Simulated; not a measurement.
# S4ZnIn2, PBE: a self-consistent calculation at fixed positions

Program: an electronic-structure code (development build), plane waves with its own PAW datasets. The cell is strained, with displaced atoms. It was generated, and needn't be a real material.

## Input

Lengths are in Å, energies in eV and positions fractional. Keys for the starting density, mixing and convergence are left out.

```yaml
crystal:
  lattice:
    - [3.759536, 0.113778, 0.054598]
    - [-1.781234, 3.302612, -0.050051]
    - [-1.671737, 0.978649, 11.836313]
  atoms:
    - { symbol: S, position: [0.443551, 0.524676, 0.374061] }
    - { symbol: S, position: [0.307436, 0.69726, 0.887128] }
    - { symbol: S, position: [0.88821, 0.170633, 0.613364] }
    - { symbol: S, position: [0.039127, 0.957639, 0.120037] }
    - { symbol: Zn, position: [0.356667, 0.600361, 0.191262] }
    - { symbol: In, position: [0.159775, 0.831897, 0.499352] }
    - { symbol: In, position: [0.963256, 0.053717, 0.810251] }
kpoints:
  mp_grid: { grid: [5, 5, 2], shift: [0.0, 0.5, 0.5] }
magnetization:
  spin_polarized: false
scf:
  occupations: { method: cold, width: 0.065 }
  lower_state_search: "off"
hamiltonian:
  pseudopotentials: { kind: paw }
  xc: pbe
basis:
  ecutwfc: 420
```

## Result

- Free energy: -18125.9105 eV per cell, -2589.4158 eV per atom (its zero depends on the PAW datasets)
- Energy extrapolated to zero smearing: -18125.9105 eV per cell
- Valence electrons: 62
- k-points at the start of the run: 25
- Spin: not polarised

Electrons near each atom are the smooth valence density's integral over a sphere (radii in Å: S 1.32, Zn 1.40, In 1.40). The spheres may overlap, only waves up to 11 Å⁻¹ are summed, and the values aren't ionic charges.

| Atom | Electrons |
|---|---|
| S 1 | 5.40 |
| S 2 | 5.48 |
| S 3 | 5.50 |
| S 4 | 5.38 |
| Zn 5 | 11.60 |
| In 6 | 11.45 |
| In 7 | 11.77 |

Long-wave Fourier components of the smooth valence density, as its integral over the cell times exp(-iG·r), in electrons:

| h k l | d, Å | Re | Im |
|---|---|---|---|
| 0 0 1 | 11.866 | -3.40 | -0.03 |
| 0 0 2 | 5.933 | -3.20 | 0.23 |
| 0 0 3 | 3.955 | -25.6 | 0.97 |
| 1 0 0 | 3.354 | 8.35 | -14.8 |
| 0 1 0 | 3.345 | 5.10 | 11.2 |
| 1 0 -1 | 3.293 | 7.06 | -11.6 |
| 0 1 1 | 3.288 | 6.83 | 12.4 |
| 1 -1 -1 | 3.173 | 4.09 | 8.36 |
| 1 0 1 | 3.166 | -10.4 | 14.4 |
| 1 -1 0 | 3.163 | 5.49 | 10.6 |
| 0 1 -1 | 3.155 | -9.18 | -15.5 |
| 1 0 -2 | 3.018 | 3.96 | -3.42 |
| 0 1 2 | 3.017 | 4.18 | 6.90 |
| 1 -1 -2 | 2.976 | -9.76 | -17.8 |

This state isn't known to be the ground state.
